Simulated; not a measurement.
# Zr6Rh6, PBEsol with spin-orbit coupling: a self-consistent calculation at fixed positions

Program: an electronic-structure code (development build), plane waves with its own PAW datasets. The cell is a known structure type with other elements put in, at an estimated volume. It was generated, and needn't be a real material.

## Input

Lengths are in Å, energies in eV and positions fractional. Keys for the starting density, mixing and convergence are left out.

```yaml
crystal:
  lattice:
    - [13.44791, 0.0, 0.0]
    - [0.0, 2.785857, 0.0]
    - [0.0, 0.0, 4.728081]
  atoms:
    - { symbol: Zr, position: [0.25, 0.0, 0.04] }
    - { symbol: Zr, position: [0.75, 0.0, 0.96] }
    - { symbol: Zr, position: [0.917, 0.0, 0.32] }
    - { symbol: Zr, position: [0.583, 0.0, 0.32] }
    - { symbol: Zr, position: [0.417, 0.0, 0.68] }
    - { symbol: Zr, position: [0.083, 0.0, 0.68] }
    - { symbol: Rh, position: [0.917, 0.5, 0.82] }
    - { symbol: Rh, position: [0.583, 0.5, 0.82] }
    - { symbol: Rh, position: [0.417, 0.5, 0.18] }
    - { symbol: Rh, position: [0.083, 0.5, 0.18] }
    - { symbol: Rh, position: [0.25, 0.5, 0.54] }
    - { symbol: Rh, position: [0.75, 0.5, 0.46] }
kpoints:
  mp_grid: { grid: [2, 6, 4], shift: [0.0, 0.0, 0.0] }
magnetization:
  noncollinear: true
  spin_orbit: true
scf:
  occupations: { method: gaussian, width: 0.0325 }
hamiltonian:
  pseudopotentials: { kind: paw_fr }
  xc: pbesol
basis:
  ecutwfc: 420
```

## Result

- Free energy: -62824.9773 eV per cell, -5235.4148 eV per atom (its zero depends on the PAW datasets)
- Energy extrapolated to zero smearing: -62824.9716 eV per cell
- Valence electrons: 174
- k-points at the start of the run: 24
- Spin: spinor wavefunctions, with every site's spin moment under 0.01 μB

Electrons near each atom are the smooth valence density's integral over a sphere (radii in Å: Zr 1.40, Rh 1.40). The spheres may overlap, only waves up to 11 Å⁻¹ are summed, and the values aren't ionic charges.

| Atom | Electrons |
|---|---|
| Zr 1 | 10.60 |
| Zr 2 | 10.60 |
| Zr 3 | 10.62 |
| Zr 4 | 10.62 |
| Zr 5 | 10.62 |
| Zr 6 | 10.62 |
| Rh 7 | 16.71 |
| Rh 8 | 16.71 |
| Rh 9 | 16.71 |
| Rh 10 | 16.71 |
| Rh 11 | 16.70 |
| Rh 12 | 16.70 |

Long-wave Fourier components of the smooth valence density, as its integral over the cell times exp(-iG·r), in electrons:

| h k l | d, Å | Re | Im |
|---|---|---|---|
| 2 0 0 | 6.724 | 0.37 | 0.00 |
| 0 0 1 | 4.728 | -1.23 | 0.00 |
| 1 0 1 | 4.460 | -6.70 | 0.00 |
| 1 0 -1 | 4.460 | 6.70 | 0.00 |
| 2 0 1 | 3.868 | 14.2 | 0.00 |
| 2 0 -1 | 3.868 | 14.2 | 0.00 |
| 4 0 0 | 3.362 | 0.52 | 0.00 |
| 3 0 1 | 3.253 | -20.2 | 0.00 |
| 3 0 -1 | 3.253 | 20.2 | 0.00 |
| 0 1 0 | 2.786 | -27.6 | 0.00 |
| 4 0 1 | 2.740 | -12.6 | 0.00 |
| 4 0 -1 | 2.740 | -12.6 | 0.00 |
| 2 1 0 | 2.574 | -0.03 | 0.00 |
| 2 -1 0 | 2.574 | -0.03 | 0.00 |

This state isn't known to be the ground state.
